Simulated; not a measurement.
# O4Hg2Cs4, r2SCAN: a self-consistent calculation at fixed positions

Program: an electronic-structure code (development build), plane waves with its own PAW datasets. The cell is a slab in vacuum. It was generated, and needn't be a real material.

## Input

Lengths are in Å, energies in eV and positions fractional. Keys for the starting density, mixing and convergence are left out.

```yaml
crystal:
  lattice:
    - [4.146868, 0.0, 0.0]
    - [-2.473428, 7.259927, 0.0]
    - [0.0, 0.0, 24.72149588]
  atoms:
    - { symbol: O, position: [0.197092, 0.438487, 0.46571646] }
    - { symbol: O, position: [0.350699, 0.66534, 0.63506941] }
    - { symbol: O, position: [0.86109, 0.749036, 0.34383033] }
    - { symbol: O, position: [0.964396, 0.953717, 0.51558471] }
    - { symbol: Hg, position: [0.1313, 0.199778, 0.48800417] }
    - { symbol: Hg, position: [0.224172, 0.415232, 0.65616967] }
    - { symbol: Cs, position: [0.401008, 0.811981, 0.42515978] }
    - { symbol: Cs, position: [0.5576, 0.010983, 0.6010835] }
    - { symbol: Cs, position: [0.695174, 0.379237, 0.37726073] }
    - { symbol: Cs, position: [0.814122, 0.58123, 0.54673852] }
kpoints:
  mp_grid: { grid: [5, 3, 1], shift: [0.0, 0.5, 0.0] }
magnetization:
  spin_polarized: false
scf:
  occupations: { method: fermi_dirac, width: 0.0258 }
  lower_state_search: "off"
hamiltonian:
  pseudopotentials: { kind: paw }
  xc: r2scan
efield:
  axis: 3
  dipole_correction: true
basis:
  ecutwfc: 500
```

## Result

- Free energy: -52669.0011 eV per cell, -5266.9001 eV per atom (its zero depends on the PAW datasets)
- Energy extrapolated to zero smearing: -52668.9729 eV per cell
- Valence electrons: 100
- k-points at the start of the run: 8
- Spin: not polarised

Electrons near each atom are the smooth valence density's integral over a sphere (radii in Å: O 0.95, Hg 1.40, Cs 1.40). The spheres may overlap, only waves up to 11 Å⁻¹ are summed, and the values aren't ionic charges.

| Atom | Electrons |
|---|---|
| O 1 | 5.71 |
| O 2 | 5.61 |
| O 3 | 5.36 |
| O 4 | 5.66 |
| Hg 5 | 19.19 |
| Hg 6 | 18.76 |
| Cs 7 | 6.70 |
| Cs 8 | 6.71 |
| Cs 9 | 6.70 |
| Cs 10 | 6.72 |

Long-wave Fourier components of the smooth valence density, as its integral over the cell times exp(-iG·r), in electrons:

| h k l | d, Å | Re | Im |
|---|---|---|---|
| 0 0 1 | 24.721 | -79.6 | 11.4 |
| 0 0 2 | 12.361 | 34.5 | -11.6 |
| 0 0 3 | 8.241 | 2.00 | -0.21 |
| 0 1 0 | 7.260 | -14.4 | -11.0 |
| 0 1 1 | 6.966 | 12.1 | 1.51 |
| 0 1 -1 | 6.966 | 0.43 | 19.8 |
| 0 1 2 | 6.260 | 6.48 | -1.84 |
| 0 1 -2 | 6.260 | 14.7 | -18.9 |
| 0 0 4 | 6.180 | -7.78 | 14.0 |
| 0 1 3 | 5.447 | -25.7 | 13.1 |
| 0 1 -3 | 5.447 | -16.1 | 9.54 |
| 0 0 5 | 4.944 | -11.2 | -19.0 |
| 0 1 4 | 4.706 | 29.0 | -25.5 |
| 0 1 -4 | 4.706 | 2.95 | -1.63 |

This state isn't known to be the ground state.
